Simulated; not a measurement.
# O4S4La4Cu4, PBEsol: a self-consistent calculation at fixed positions

Program: an electronic-structure code (development build), plane waves with its own PAW datasets. The cell is a slab in vacuum. It was generated, and needn't be a real material.

## Input

Lengths are in Å, energies in eV and positions fractional. Keys for the starting density, mixing and convergence are left out.

```yaml
crystal:
  lattice:
    - [8.459725, 0.0, 0.0]
    - [0.148462, 4.069017, 0.0]
    - [0.0, 0.0, 23.30938248]
  atoms:
    - { symbol: O, position: [0.016685, 0.282548, 0.36970569] }
    - { symbol: O, position: [0.01551, 0.250082, 0.53930459] }
    - { symbol: O, position: [0.016363, 0.840709, 0.46105056] }
    - { symbol: O, position: [0.014536, 0.784045, 0.63533998] }
    - { symbol: S, position: [0.678663, 0.250356, 0.44958741] }
    - { symbol: S, position: [0.676546, 0.252167, 0.62616433] }
    - { symbol: S, position: [0.323371, 0.774114, 0.36688334] }
    - { symbol: S, position: [0.336716, 0.713004, 0.54498439] }
    - { symbol: La, position: [0.166597, 0.294081, 0.4668108] }
    - { symbol: La, position: [0.174353, 0.273776, 0.63368832] }
    - { symbol: La, position: [0.86107, 0.754601, 0.37009079] }
    - { symbol: La, position: [0.85941, 0.812166, 0.54616365] }
    - { symbol: Cu, position: [0.505142, 0.264325, 0.36466003] }
    - { symbol: Cu, position: [0.49733, 0.291161, 0.54389926] }
    - { symbol: Cu, position: [0.518017, 0.758058, 0.46022388] }
    - { symbol: Cu, position: [0.515314, 0.758831, 0.6317072] }
kpoints:
  mp_grid: { grid: [2, 5, 1], shift: [0.5, 0.0, 0.0] }
magnetization:
  spin_polarized: true
scf:
  occupations: { method: fermi_dirac }
hamiltonian:
  pseudopotentials: { kind: paw }
  xc: pbesol
efield:
  axis: 3
  dipole_correction: true
basis:
  ecutwfc: 420
```

## Result

- Free energy: -56797.7321 eV per cell, -3549.8583 eV per atom (its zero depends on the PAW datasets)
- Energy extrapolated to zero smearing: -56797.6920 eV per cell
- Valence electrons: 168
- k-points at the start of the run: 5
- Spin: collinear, with every site's spin moment under 0.01 μB

Electrons near each atom are the smooth valence density's integral over a sphere (radii in Å: O 0.95, S 1.32, La 1.40, Cu 1.40). The spheres may overlap, only waves up to 11 Å⁻¹ are summed, and the values aren't ionic charges.

| Atom | Electrons |
|---|---|
| O 1 | 5.54 |
| O 2 | 5.71 |
| O 3 | 5.65 |
| O 4 | 5.55 |
| S 5 | 5.31 |
| S 6 | 5.25 |
| S 7 | 5.09 |
| S 8 | 5.44 |
| La 9 | 8.38 |
| La 10 | 8.13 |
| La 11 | 8.19 |
| La 12 | 8.24 |
| Cu 13 | 18.22 |
| Cu 14 | 18.61 |
| Cu 15 | 18.38 |
| Cu 16 | 18.31 |

Long-wave Fourier components of the smooth valence density, as its integral over the cell times exp(-iG·r), in electrons:

| h k l | d, Å | Re | Im |
|---|---|---|---|
| 0 0 1 | 23.309 | -136 | 0.95 |
| 0 0 2 | 11.655 | 62.3 | -1.98 |
| 1 0 0 | 8.454 | -38.5 | -0.06 |
| 1 0 1 | 7.947 | 33.7 | -0.45 |
| 1 0 -1 | 7.947 | 28.7 | 0.38 |
| 0 0 3 | 7.770 | 7.34 | 2.85 |
| 1 0 2 | 6.843 | -16.9 | 1.32 |
| 1 0 -2 | 6.843 | -10.8 | -1.40 |
| 0 0 4 | 5.827 | -35.3 | -2.98 |
| 1 0 3 | 5.721 | -1.72 | -1.53 |
| 1 0 -3 | 5.721 | -4.50 | 3.33 |
| 1 0 4 | 4.798 | 11.5 | -0.01 |
| 1 0 -4 | 4.798 | 9.30 | -4.88 |
| 0 0 5 | 4.662 | 17.9 | 1.97 |

This state isn't known to be the ground state.
